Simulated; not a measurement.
# Ta4Co2, a composed functional: a self-consistent calculation at fixed positions

Program: an electronic-structure code (development build), plane waves with its own PAW datasets. The cell is a known structure type with other elements put in, at an estimated volume. It was generated, and needn't be a real material.

## Input

Lengths are in Å, energies in eV and positions fractional. Keys for the starting density, mixing and convergence are left out.

```yaml
crystal:
  lattice:
    - [0.0, 0.0, 4.950304]
    - [3.157953, -3.157953, 2.475152]
    - [3.157953, 3.157953, -2.475152]
  atoms:
    - { symbol: Ta, position: [0.658, 0.5, 0.816] }
    - { symbol: Ta, position: [0.158, 0.184, 0.5] }
    - { symbol: Ta, position: [0.342, 0.5, 0.184] }
    - { symbol: Ta, position: [0.842, 0.816, 0.5] }
    - { symbol: Co, position: [0.25, 0.0, 0.0] }
    - { symbol: Co, position: [0.75, 0.0, 0.0] }
kpoints:
  mp_grid: { grid: [3, 2, 2], shift: [0, 0, 0] }
magnetization:
  spin_polarized: false
scf:
  occupations: { method: fermi_dirac }
hamiltonian:
  pseudopotentials: { kind: paw }
  xc:
    exchange: pbe
    correlation: pbe
    exx: [{ coeff: 0.219, omega: 0.475 }, { coeff: 0.055 }]
basis:
  ecutwfc: 420
```

## Result

The hybrid ran on the mesh above. Its free energy and density were then corrected to a 5×4×4 mesh, by adding the change that a PBE run showed between the two meshes.

- Free energy: -49977.6945 eV per cell, -8329.6157 eV per atom (its zero depends on the PAW datasets)
- Valence electrons: 86
- k-points at the start of the run: 6
- Spin: not polarised

Electrons near each atom are the smooth valence density's integral over a sphere (radii in Å: Ta 1.40, Co 1.39). The spheres may overlap, only waves up to 11 Å⁻¹ are summed, and the values aren't ionic charges.

| Atom | Electrons |
|---|---|
| Ta 1 | 11.12 |
| Ta 2 | 11.12 |
| Ta 3 | 11.12 |
| Ta 4 | 11.12 |
| Co 5 | 17.16 |
| Co 6 | 17.16 |

Long-wave Fourier components of the smooth valence density, as its integral over the cell times exp(-iG·r), in electrons:

| h k l | d, Å | Re | Im |
|---|---|---|---|
| 0 0 1 | 4.466 | 18.4 | 0.00 |
| 0 1 0 | 4.466 | 18.4 | 0.00 |
| 0 1 1 | 3.158 | 14.9 | 0.00 |
| 0 1 -1 | 3.158 | 14.9 | 0.00 |
| 2 1 -1 | 2.475 | -2.81 | 0.00 |
| 1 0 1 | 2.453 | -15.0 | 0.00 |
| 1 0 -2 | 2.453 | 15.0 | 0.00 |
| 1 1 1 | 2.453 | 15.0 | 0.00 |
| 1 1 -2 | 2.453 | -15.0 | 0.00 |
| 1 2 0 | 2.453 | -15.0 | 0.00 |
| 1 2 -1 | 2.453 | 15.0 | 0.00 |
| 1 -1 0 | 2.453 | 15.0 | 0.00 |
| 1 -1 -1 | 2.453 | -15.0 | 0.00 |
| 0 0 2 | 2.233 | 23.6 | 0.00 |

This state isn't known to be the ground state.
